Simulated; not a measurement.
# As2Ag2Cs2, r2SCAN: a self-consistent calculation at fixed positions

Program: an electronic-structure code (development build), plane waves with its own PAW datasets. The cell is a known structure type with other elements put in, at an estimated volume. It was generated, and needn't be a real material.

## Input

Lengths are in Å, energies in eV and positions fractional. Keys for the starting density, mixing and convergence are left out.

```yaml
crystal:
  lattice:
    - [2.258108, 3.911157, 0.0]
    - [-2.258108, 3.911157, 0.0]
    - [0.0, 0.0, 9.998616]
  atoms:
    - { symbol: As, position: [0.3333, 0.3334, 0.25] }
    - { symbol: As, position: [0.6666, 0.6667, 0.75] }
    - { symbol: Ag, position: [0.3333, 0.3334, 0.75] }
    - { symbol: Ag, position: [0.6666, 0.6667, 0.25] }
    - { symbol: Cs, position: [0.0, 0.0, 0.0] }
    - { symbol: Cs, position: [0.0, 0.0, 0.5] }
kpoints:
  mp_grid: { grid: [5, 5, 2], shift: [0.0, 0.0, 0.0] }
magnetization:
  spin_polarized: false
scf:
  occupations: { method: gaussian, width: 0.0173 }
  lower_state_search: "off"
hamiltonian:
  pseudopotentials: { kind: paw }
  xc: r2scan
basis:
  ecutwfc: 500
```

## Result

- Free energy: -36309.8463 eV per cell, -6051.6410 eV per atom (its zero depends on the PAW datasets)
- Energy extrapolated to zero smearing: -36309.8451 eV per cell
- Valence electrons: 86
- k-points at the start of the run: 18
- Spin: not polarised

Electrons near each atom are the smooth valence density's integral over a sphere (radii in Å: As 1.40, Ag 1.40, Cs 1.40). The spheres may overlap, only waves up to 11 Å⁻¹ are summed, and the values aren't ionic charges.

| Atom | Electrons |
|---|---|
| As 1 | 14.03 |
| As 2 | 14.03 |
| Ag 3 | 18.10 |
| Ag 4 | 18.10 |
| Cs 5 | 6.72 |
| Cs 6 | 6.72 |

Long-wave Fourier components of the smooth valence density, as its integral over the cell times exp(-iG·r), in electrons:

| h k l | d, Å | Re | Im |
|---|---|---|---|
| 0 0 2 | 4.999 | -46.5 | 0.00 |
| 0 1 0 | 3.911 | -17.3 | 0.01 |
| 1 0 0 | 3.911 | -17.3 | -0.01 |
| 1 1 0 | 3.911 | -17.3 | 0.00 |
| 0 1 1 | 3.642 | 5.04 | 0.00 |
| 0 1 -1 | 3.642 | -5.04 | 0.00 |
| 1 0 1 | 3.642 | 5.04 | 0.00 |
| 1 0 -1 | 3.642 | -5.04 | 0.00 |
| 1 1 1 | 3.642 | -5.04 | 0.00 |
| 1 1 -1 | 3.642 | 5.04 | 0.00 |
| 0 1 2 | 3.080 | 29.4 | -0.01 |
| 0 1 -2 | 3.080 | 29.4 | -0.01 |
| 1 0 2 | 3.080 | 29.4 | 0.01 |
| 1 0 -2 | 3.080 | 29.4 | 0.01 |

This state isn't known to be the ground state.
